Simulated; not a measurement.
# Fe2Lu2F6, a composed functional: a self-consistent calculation at fixed positions

Program: an electronic-structure code (development build), plane waves with its own PAW datasets. The cell is a known structure type with other elements put in, at an estimated volume. It was generated, and needn't be a real material.

## Input

Lengths are in Å, energies in eV and positions fractional. Keys for the starting density, mixing and convergence are left out.

```yaml
crystal:
  lattice:
    - [2.911029, 5.042049, 0.0]
    - [-2.911029, 5.042049, 0.0]
    - [0.0, -3.361362, 5.367812]
  atoms:
    - { symbol: Fe, position: [0.3565, 0.3565, 0.0695] }
    - { symbol: Fe, position: [0.6435, 0.6435, 0.9305] }
    - { symbol: Lu, position: [0.14696, 0.14696, 0.44088] }
    - { symbol: Lu, position: [0.85304, 0.85304, 0.55912] }
    - { symbol: F, position: [0.56343, 0.95053, 0.73437] }
    - { symbol: F, position: [0.22041, 0.56343, 0.73437] }
    - { symbol: F, position: [0.95053, 0.22041, 0.73437] }
    - { symbol: F, position: [0.43657, 0.04947, 0.26563] }
    - { symbol: F, position: [0.77959, 0.43657, 0.26563] }
    - { symbol: F, position: [0.04947, 0.77959, 0.26563] }
kpoints:
  mp_grid: { grid: [2, 2, 2], shift: [0, 0, 0] }
magnetization:
  spin_polarized: false
scf:
  occupations: { method: cold, width: 0.0445 }
hamiltonian:
  pseudopotentials: { kind: paw }
  xc:
    exchange: pbe
    correlation: pbe
    exx: { coeff: 0.152, omega: 0.204 }
basis:
  ecutwfc: 420
```

## Result

The hybrid ran on the mesh above. Its free energy and density were then corrected to a 4×4×4 mesh, by adding the change that a PBE run showed between the two meshes.

- Free energy: -43271.8037 eV per cell, -4327.1804 eV per atom (its zero depends on the PAW datasets)
- Valence electrons: 124
- k-points at the start of the run: 4
- Spin: not polarised

Electrons near each atom are the smooth valence density's integral over a sphere (radii in Å: Fe 1.40, Lu 1.40, F 0.96). The spheres may overlap, only waves up to 11 Å⁻¹ are summed, and the values aren't ionic charges.

| Atom | Electrons |
|---|---|
| Fe 1 | 14.94 |
| Fe 2 | 14.94 |
| Lu 3 | 22.89 |
| Lu 4 | 22.89 |
| F 5 | 6.73 |
| F 6 | 6.73 |
| F 7 | 6.73 |
| F 8 | 6.73 |
| F 9 | 6.73 |
| F 10 | 6.73 |

Long-wave Fourier components of the smooth valence density, as its integral over the cell times exp(-iG·r), in electrons:

| h k l | d, Å | Re | Im |
|---|---|---|---|
| 0 0 1 | 5.368 | -18.1 | 0.00 |
| 1 0 0 | 4.812 | 10.7 | 0.00 |
| 1 1 -1 | 4.812 | 10.7 | 0.00 |
| 0 1 0 | 4.812 | 10.7 | 0.00 |
| 1 0 -1 | 4.273 | -20.9 | 0.00 |
| 1 1 0 | 4.273 | -20.9 | 0.00 |
| 0 1 -1 | 4.273 | -20.9 | 0.00 |
| 0 1 1 | 3.146 | -47.9 | 0.00 |
| 1 0 1 | 3.146 | -47.9 | 0.00 |
| 1 1 -2 | 3.146 | -47.9 | 0.00 |
| 1 -1 0 | 2.911 | 40.8 | 0.00 |
| 2 1 -1 | 2.911 | 40.8 | 0.00 |
| 1 2 -1 | 2.911 | 40.8 | 0.00 |
| 0 1 -2 | 2.714 | -0.33 | 0.00 |

This state isn't known to be the ground state.
